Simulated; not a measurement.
# KF6RhRb2, PBE +U: a self-consistent calculation at fixed positions

Program: an electronic-structure code (development build), plane waves with its own PAW datasets. The cell is strained, with displaced atoms. It was generated, and needn't be a real material.

## Input

Lengths are in Å, energies in eV and positions fractional. Keys for the starting density, mixing and convergence are left out.

```yaml
crystal:
  lattice:
    - [0.054139, 4.364879, 4.382059]
    - [4.741732, 0.076908, 4.359291]
    - [4.728257, 4.328636, 0.090383]
  atoms:
    - { symbol: K, position: [0.503595, 0.486415, 0.496722] }
    - { symbol: F, position: [0.777993, 0.219332, 0.23079] }
    - { symbol: F, position: [0.229546, 0.767738, 0.219556] }
    - { symbol: F, position: [0.217221, 0.782514, 0.762031] }
    - { symbol: F, position: [0.776588, 0.222178, 0.782909] }
    - { symbol: F, position: [0.212714, 0.22158, 0.791183] }
    - { symbol: F, position: [0.776535, 0.771675, 0.22794] }
    - { symbol: Rh, position: [0.017735, 0.9937, 0.003732], spin: 1.0 }
    - { symbol: Rb, position: [0.248249, 0.259865, 0.2475] }
    - { symbol: Rb, position: [0.751573, 0.742842, 0.757883] }
kpoints:
  mp_grid: { grid: [4, 4, 4], shift: [0.0, 0.0, 0.0] }
magnetization:
  spin_polarized: true
scf:
  occupations: { method: tetrahedron }
hamiltonian:
  pseudopotentials: { kind: paw }
  xc: pbe
  hubbard:
    sites: [{ species: Rh, l: d, u_eff: 2.93 }]
    projectors: all-electron-ortho-atomic
basis:
  ecutwfc: 420
```

## Result

- Free energy: -19330.3753 eV per cell, -1933.0375 eV per atom (its zero depends on the PAW datasets)
- Valence electrons: 86
- k-points at the start of the run: 36
- Spin: collinear, with every site's spin moment under 0.01 μB

Electrons near each atom are the smooth valence density's integral over a sphere (radii in Å: K 1.40, F 0.96, Rh 1.40, Rb 1.40). The spheres may overlap, only waves up to 11 Å⁻¹ are summed, and the values aren't ionic charges.

| Atom | Electrons |
|---|---|
| K 1 | 7.97 |
| F 2 | 6.67 |
| F 3 | 6.78 |
| F 4 | 6.66 |
| F 5 | 6.71 |
| F 6 | 6.79 |
| F 7 | 6.71 |
| Rh 8 | 16.84 |
| Rb 9 | 7.44 |
| Rb 10 | 7.44 |

Eigenvalues of the Hubbard occupation matrices (spin up; spin down):

- Rh 8 4d: 0.31 0.34 0.99 0.99 1.00; 0.31 0.34 0.99 0.99 1.00

Long-wave Fourier components of the smooth valence density, as its integral over the cell times exp(-iG·r), in electrons:

| h k l | d, Å | Re | Im |
|---|---|---|---|
| 1 1 1 | 5.209 | 13.2 | -1.79 |
| 1 0 0 | 5.129 | 14.0 | -1.23 |
| 0 1 0 | 5.085 | 12.7 | 0.06 |
| 0 0 1 | 5.065 | 13.8 | -0.62 |
| 0 1 1 | 4.707 | 21.3 | 0.86 |
| 1 1 0 | 4.324 | 21.3 | -0.80 |
| 1 0 1 | 4.307 | 21.0 | -1.11 |
| 1 2 1 | 3.208 | 15.0 | -0.04 |
| 1 1 2 | 3.192 | 15.0 | -2.44 |
| 1 -1 0 | 3.164 | 15.0 | -1.66 |
| 1 0 -1 | 3.161 | 15.1 | -2.06 |
| 2 1 1 | 3.092 | 14.5 | -1.71 |
| 0 1 -1 | 3.013 | 14.2 | -0.50 |
| 1 2 2 | 2.818 | 4.83 | -1.86 |

This state isn't known to be the ground state.
